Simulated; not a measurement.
# K3Br3, a composed functional: a self-consistent calculation at fixed positions

Program: an electronic-structure code (development build), plane waves with its own PAW datasets. The cell is a known structure type with other elements put in, at an estimated volume, with no exact symmetry. It was generated, and needn't be a real material.

## Input

Lengths are in Å, energies in eV and positions fractional. Keys for the starting density, mixing and convergence are left out.

```yaml
crystal:
  lattice:
    - [2.39028118, 4.07274404, -0.01886454]
    - [-4.72217417, -0.03372235, 0.05658354]
    - [-0.15548697, 0.02991232, 12.66039739]
  atoms:
    - { symbol: K, position: [0.98839, 0.96074, 0.43727] }
    - { symbol: K, position: [0.948488, 0.983783, 0.768278] }
    - { symbol: K, position: [0.002517, 0.008472, 0.085396] }
    - { symbol: Br, position: [0.642304, 0.263267, 0.606923] }
    - { symbol: Br, position: [0.709721, 0.297973, 0.936411] }
    - { symbol: Br, position: [0.643213, 0.313581, 0.262734] }
kpoints:
  mp_grid: { grid: [5, 5, 2], shift: [0.0, 0.5, 0.5] }
magnetization:
  spin_polarized: false
scf:
  occupations: { method: fermi_dirac, width: 0.0334 }
  lower_state_search: "off"
hamiltonian:
  pseudopotentials: { kind: paw }
  xc: { exchange: { rpbe: 0.23, pbe: 0.77 }, correlation: pbe }
basis:
  ecutwfc: 420
```

## Result

- Free energy: -12980.3390 eV per cell, -2163.3898 eV per atom (its zero depends on the PAW datasets)
- Energy extrapolated to zero smearing: -12980.3390 eV per cell
- Valence electrons: 48
- k-points at the start of the run: 25
- Spin: not polarised

Electrons near each atom are the smooth valence density's integral over a sphere (radii in Å: K 1.40, Br 1.40). The spheres may overlap, only waves up to 11 Å⁻¹ are summed, and the values aren't ionic charges.

| Atom | Electrons |
|---|---|
| K 1 | 7.79 |
| K 2 | 7.82 |
| K 3 | 7.82 |
| Br 4 | 6.09 |
| Br 5 | 6.11 |
| Br 6 | 6.08 |

Long-wave Fourier components of the smooth valence density, as its integral over the cell times exp(-iG·r), in electrons:

| h k l | d, Å | Re | Im |
|---|---|---|---|
| 0 0 1 | 12.658 | 0.83 | 0.90 |
| 0 0 2 | 6.329 | 1.13 | -0.16 |
| 0 0 3 | 4.219 | 0.00 | -5.20 |
| 1 -1 0 | 4.106 | 9.35 | -8.97 |
| 1 0 0 | 4.056 | 11.8 | 13.7 |
| 0 1 0 | 4.055 | 15.2 | -11.0 |
| 1 -1 -1 | 3.927 | 2.28 | 2.71 |
| 0 1 1 | 3.888 | -0.17 | -0.10 |
| 1 -1 1 | 3.884 | -3.04 | 1.04 |
| 1 0 1 | 3.868 | -0.55 | 1.53 |
| 1 0 -1 | 3.857 | 3.77 | -0.20 |
| 0 1 -1 | 3.836 | -0.38 | -3.26 |
| 1 -1 -2 | 3.474 | 0.18 | -0.84 |
| 0 1 2 | 3.451 | -0.20 | -0.18 |

This state isn't known to be the ground state.
